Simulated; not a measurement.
# Tl3BSe3, PBE: a self-consistent calculation at fixed positions

Program: an electronic-structure code (development build), plane waves with its own PAW datasets. The cell is a known structure type with other elements put in, then strained and with its atoms displaced. It was generated, and needn't be a real material.

## Input

Lengths are in Å, energies in eV and positions fractional. Keys for the starting density, mixing and convergence are left out.

```yaml
crystal:
  lattice:
    - [5.878581, -0.079591, -0.033376]
    - [-1.684087, 5.799062, -0.035532]
    - [-1.608458, -2.194061, 5.351523]
  atoms:
    - { symbol: Tl, position: [0.991332, 0.983207, 0.597942] }
    - { symbol: Tl, position: [0.618782, 0.994324, 0.987935] }
    - { symbol: Tl, position: [0.015031, 0.612443, 0.003244] }
    - { symbol: B, position: [0.4427, 0.443723, 0.432459] }
    - { symbol: Se, position: [0.448401, 0.434696, 0.071563] }
    - { symbol: Se, position: [0.061816, 0.429388, 0.424072] }
    - { symbol: Se, position: [0.439691, 0.073641, 0.444923] }
kpoints:
  mp_grid: { grid: [4, 4, 4], shift: [0.0, 0.5, 0.0] }
magnetization:
  spin_polarized: false
scf:
  occupations: { method: fermi_dirac }
  lower_state_search: "off"
hamiltonian:
  pseudopotentials: { kind: paw }
  xc: pbe
basis:
  ecutwfc: 420
```

## Result

- Free energy: -50895.5546 eV per cell, -7270.7935 eV per atom (its zero depends on the PAW datasets)
- Energy extrapolated to zero smearing: -50895.5287 eV per cell
- Valence electrons: 90
- k-points at the start of the run: 32
- Spin: not polarised

Electrons near each atom are the smooth valence density's integral over a sphere (radii in Å: Tl 1.40, B 1.15, Se 1.40). The spheres may overlap, only waves up to 11 Å⁻¹ are summed, and the values aren't ionic charges.

| Atom | Electrons |
|---|---|
| Tl 1 | 11.20 |
| Tl 2 | 11.20 |
| Tl 3 | 11.22 |
| B 4 | 2.38 |
| Se 5 | 14.96 |
| Se 6 | 14.95 |
| Se 7 | 14.94 |

Long-wave Fourier components of the smooth valence density, as its integral over the cell times exp(-iG·r), in electrons:

| h k l | d, Å | Re | Im |
|---|---|---|---|
| 0 0 1 | 5.325 | -2.84 | -11.6 |
| 0 1 0 | 5.318 | -2.32 | -10.4 |
| 1 0 0 | 5.198 | -2.41 | -9.06 |
| 0 1 -1 | 4.819 | -7.75 | -1.71 |
| 1 -1 0 | 4.787 | -7.76 | -0.47 |
| 1 0 -1 | 4.729 | -7.39 | 1.51 |
| 1 -1 1 | 3.560 | 5.44 | 5.87 |
| 1 -1 -1 | 3.560 | 4.82 | -3.96 |
| 1 1 -1 | 3.508 | 7.71 | 6.40 |
| 0 1 1 | 3.191 | -19.5 | 21.1 |
| 1 0 1 | 3.165 | -17.8 | 16.5 |
| 1 1 0 | 3.145 | -16.6 | 19.8 |
| 1 -2 0 | 2.875 | -6.39 | -4.69 |
| 0 1 -2 | 2.871 | -5.73 | -4.42 |

This state isn't known to be the ground state.
